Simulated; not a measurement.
# Mn2I4Au4Hf2In2, r2SCAN: a self-consistent calculation at fixed positions

Program: an electronic-structure code (development build), plane waves with its own PAW datasets. The cell is a stack of two films. It was generated, and needn't be a real material.

## Input

Lengths are in Å, energies in eV and positions fractional. Keys for the starting density, mixing and convergence are left out.

```yaml
crystal:
  lattice:
    - [4.353557, 0.000854, 0.007044]
    - [-2.176039, 3.7633, 0.000143]
    - [0.033973, 0.020411, 20.944308]
  atoms:
    - { symbol: Mn, position: [0.579818, 0.339871, 0.144685] }
    - { symbol: Mn, position: [0.5931, 0.349272, 0.445008] }
    - { symbol: I, position: [0.990316, 0.020462, 0.21707] }
    - { symbol: I, position: [0.953258, 0.9845, 0.513822] }
    - { symbol: I, position: [0.309779, 0.742121, 0.079156] }
    - { symbol: I, position: [0.284163, 0.668389, 0.360918] }
    - { symbol: Au, position: [0.41129, 0.210735, 0.667167] }
    - { symbol: Au, position: [0.088855, 0.548379, 0.877042] }
    - { symbol: Au, position: [0.71804, 0.829745, 0.776228] }
    - { symbol: Au, position: [0.460409, 0.249175, 0.975095] }
    - { symbol: Hf, position: [0.067974, 0.508315, 0.721301] }
    - { symbol: Hf, position: [0.725363, 0.867215, 0.923758] }
    - { symbol: In, position: [0.755344, 0.8536, 0.627007] }
    - { symbol: In, position: [0.390774, 0.197694, 0.826208] }
kpoints:
  mp_grid: { grid: [5, 5, 1], shift: [0.0, 0.5, 0.5] }
magnetization:
  spin_polarized: false
scf:
  occupations: { method: fermi_dirac }
  lower_state_search: "off"
hamiltonian:
  pseudopotentials: { kind: paw }
  xc: r2scan
basis:
  ecutwfc: 500
```

## Result

- Free energy: -133260.2177 eV per cell, -9518.5870 eV per atom (its zero depends on the PAW datasets)
- Energy extrapolated to zero smearing: -133259.9961 eV per cell
- Valence electrons: 252
- k-points at the start of the run: 13
- Spin: not polarised

Electrons near each atom are the smooth valence density's integral over a sphere (radii in Å: Mn 1.40, I 1.40, Au 1.40, Hf 1.40, In 1.40). The spheres may overlap, only waves up to 11 Å⁻¹ are summed, and the values aren't ionic charges.

| Atom | Electrons |
|---|---|
| Mn 1 | 14.07 |
| Mn 2 | 13.91 |
| I 3 | 15.08 |
| I 4 | 15.22 |
| I 5 | 15.10 |
| I 6 | 15.04 |
| Au 7 | 18.22 |
| Au 8 | 18.23 |
| Au 9 | 18.21 |
| Au 10 | 18.04 |
| Hf 11 | 24.02 |
| Hf 12 | 24.08 |
| In 13 | 11.81 |
| In 14 | 11.79 |

Long-wave Fourier components of the smooth valence density, as its integral over the cell times exp(-iG·r), in electrons:

| h k l | d, Å | Re | Im |
|---|---|---|---|
| 0 0 1 | 20.944 | 26.8 | 56.0 |
| 0 0 2 | 10.472 | -10.4 | 11.6 |
| 0 0 3 | 6.981 | -3.56 | -9.28 |
| 0 0 4 | 5.236 | -8.52 | 47.7 |
| 0 0 5 | 4.189 | -22.5 | 13.8 |
| 1 0 0 | 3.769 | -11.5 | 3.41 |
| 1 -1 0 | 3.768 | 14.1 | -0.78 |
| 0 1 0 | 3.764 | 2.88 | 5.83 |
| 1 0 1 | 3.712 | -27.7 | 7.13 |
| 1 -1 1 | 3.710 | -19.8 | 4.92 |
| 1 -1 -1 | 3.707 | 1.78 | 1.46 |
| 1 0 -1 | 3.707 | -6.05 | -9.18 |
| 0 1 1 | 3.706 | -5.96 | 1.82 |
| 0 1 -1 | 3.703 | 4.55 | 12.0 |

This state isn't known to be the ground state.
